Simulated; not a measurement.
# Ag2O2S2La2, r2SCAN: a self-consistent calculation at fixed positions

Program: an electronic-structure code (development build), plane waves with its own PAW datasets. The cell is a slab in vacuum. It was generated, and needn't be a real material.

## Input

Lengths are in Å, energies in eV and positions fractional. Keys for the starting density, mixing and convergence are left out.

```yaml
crystal:
  lattice:
    - [9.25482, 0.0, 0.0]
    - [-0.065506, 4.119859, 0.0]
    - [0.0, 0.0, 19.63055953]
  atoms:
    - { symbol: Ag, position: [0.515723, 0.764844, 0.55188585] }
    - { symbol: Ag, position: [0.504659, 0.291188, 0.44239046] }
    - { symbol: O, position: [0.02986, 0.723886, 0.54718457] }
    - { symbol: O, position: [0.988215, 0.269475, 0.43474743] }
    - { symbol: S, position: [0.70045, 0.294011, 0.54464237] }
    - { symbol: S, position: [0.30624, 0.766782, 0.43299836] }
    - { symbol: La, position: [0.134827, 0.237859, 0.56700164] }
    - { symbol: La, position: [0.853403, 0.787801, 0.44703125] }
kpoints:
  mp_grid: { grid: [2, 5, 1], shift: [0.0, 0.0, 0.0] }
magnetization:
  spin_polarized: false
scf:
  occupations: { method: cold, width: 0.0696 }
  lower_state_search: "off"
hamiltonian:
  pseudopotentials: { kind: paw }
  xc: r2scan
efield:
  axis: 3
  dipole_correction: true
  amplitude: -0.203
basis:
  ecutwfc: 500
```

## Result

- Free energy: -30690.8016 eV per cell, -3836.3502 eV per atom (its zero depends on the PAW datasets)
- Energy extrapolated to zero smearing: -30690.8000 eV per cell
- Valence electrons: 84
- k-points at the start of the run: 6
- Spin: not polarised

Electrons near each atom are the smooth valence density's integral over a sphere (radii in Å: Ag 1.40, O 0.95, S 1.32, La 1.40). The spheres may overlap, only waves up to 11 Å⁻¹ are summed, and the values aren't ionic charges.

| Atom | Electrons |
|---|---|
| Ag 1 | 17.91 |
| Ag 2 | 17.91 |
| O 3 | 5.65 |
| O 4 | 5.56 |
| S 5 | 5.23 |
| S 6 | 5.01 |
| La 7 | 8.12 |
| La 8 | 8.11 |

Long-wave Fourier components of the smooth valence density, as the integral over the cell of the density times exp(-iG·r), in electrons:

| h k l | d, Å | Re | Im |
|---|---|---|---|
| 0 0 1 | 19.631 | -77.5 | -1.22 |
| 0 0 2 | 9.815 | 59.9 | 2.01 |
| 1 0 0 | 9.254 | -16.0 | 2.16 |
| 1 0 1 | 8.370 | 16.5 | -1.62 |
| 1 0 -1 | 8.370 | 13.7 | -3.32 |
| 1 0 2 | 6.733 | -15.0 | 1.83 |
| 1 0 -2 | 6.733 | -10.2 | 4.53 |
| 0 0 3 | 6.543 | -35.7 | -2.01 |
| 1 0 3 | 5.343 | 11.7 | -2.51 |
| 1 0 -3 | 5.343 | 5.99 | -5.13 |
| 0 0 4 | 4.908 | 10.5 | 1.08 |
| 2 0 0 | 4.627 | 32.5 | -5.08 |
| 2 0 1 | 4.503 | -22.3 | 3.96 |
| 2 0 -1 | 4.503 | -38.4 | 5.50 |

This state isn't known to be the ground state.
